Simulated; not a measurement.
# O6V4, PBE +U: a self-consistent calculation at fixed positions

Program: an electronic-structure code (development build), plane waves with its own PAW datasets. The cell matches entry 1539770 of the Crystallography Open Database, at 1.000 times its volume per atom.

## Input

Lengths are in Å, energies in eV and positions fractional. Keys for the starting density, mixing and convergence are left out.

```yaml
crystal:
  lattice:
    - [4.3, 2.501, 0.0]
    - [4.3, -2.501, 0.0]
    - [5.57146, 0.0, -4.64691]
  atoms:
    - { symbol: O, position: [0.193, 0.503, 0.245] }
    - { symbol: O, position: [0.497, 0.807, 0.255] }
    - { symbol: O, position: [0.807, 0.497, 0.755] }
    - { symbol: O, position: [0.503, 0.193, 0.745] }
    - { symbol: O, position: [0.191, 0.809, 0.75] }
    - { symbol: O, position: [0.809, 0.191, 0.25] }
    - { symbol: V, position: [0.7717, 0.7701, 0.9553], spin: 2.0 }
    - { symbol: V, position: [0.2299, 0.2283, 0.5447], spin: 2.0 }
    - { symbol: V, position: [0.2283, 0.2299, 0.0447], spin: 2.0 }
    - { symbol: V, position: [0.7701, 0.7717, 0.4553], spin: 2.0 }
kpoints:
  mp_grid: { grid: [5, 5, 4], shift: [0.5, 0.5, 0.0] }
magnetization:
  spin_polarized: true
scf:
  occupations: { method: fermi_dirac }
hamiltonian:
  pseudopotentials: { kind: paw }
  xc: pbe
  hubbard:
    projectors: all-electron-ortho-atomic
    sites: [{ species: V, l: d, u_eff: 6.66 }]
    double_counting: amf
basis:
  ecutwfc: 420
```

## Result

- Free energy: -15059.7990 eV per cell, -1505.9799 eV per atom (its zero depends on the PAW datasets)
- Energy extrapolated to zero smearing: -15059.7990 eV per cell
- Valence electrons: 88
- k-points at the start of the run: 51 (the crystal's symmetry wasn't imposed)
- Spin: collinear
- Total spin moment of the cell: about 0.0 μB

Electrons near each atom are the smooth valence density's integral over a sphere (radii in Å: O 0.95, V 1.40). The spheres may overlap, only waves up to 11 Å⁻¹ are summed, and the values aren't ionic charges. The spin moments are the program's own, from other spheres that don't overlap.

| Atom | Electrons | Spin moment, μB |
|---|---|---|
| O 1 | 5.78 | -0.03 |
| O 2 | 5.78 | 0.03 |
| O 3 | 5.78 | 0.03 |
| O 4 | 5.78 | -0.03 |
| O 5 | 6.26 | 0.00 |
| O 6 | 6.26 | 0.00 |
| V 7 | 14.27 | 0.03 |
| V 8 | 14.27 | -0.03 |
| V 9 | 14.27 | -0.03 |
| V 10 | 14.27 | 0.03 |

Long-wave Fourier components of the smooth valence density, as its integral over the cell times exp(-iG·r), in electrons:

| h k l | d, Å | Re | Im |
|---|---|---|---|
| 1 0 1 | 4.109 | 0.20 | 0.00 |
| 0 1 1 | 4.109 | -0.20 | 0.00 |
| 1 0 0 | 3.703 | 2.02 | 0.00 |
| 0 1 0 | 3.703 | 2.02 | 0.00 |
| 1 1 2 | 3.603 | -37.6 | 0.00 |
| 1 1 0 | 2.754 | -27.4 | 0.00 |
| 0 1 2 | 2.690 | -10.9 | 0.00 |
| 1 0 2 | 2.690 | -10.9 | 0.00 |
| 1 -1 0 | 2.501 | 17.1 | 0.00 |
| 1 2 2 | 2.486 | -6.79 | 0.00 |
| 2 1 2 | 2.486 | -6.79 | 0.00 |
| 0 1 -1 | 2.362 | -0.47 | 0.00 |
| 1 0 -1 | 2.362 | 0.47 | 0.00 |
| 0 0 2 | 2.324 | 0.99 | 0.00 |

This state isn't known to be the ground state.
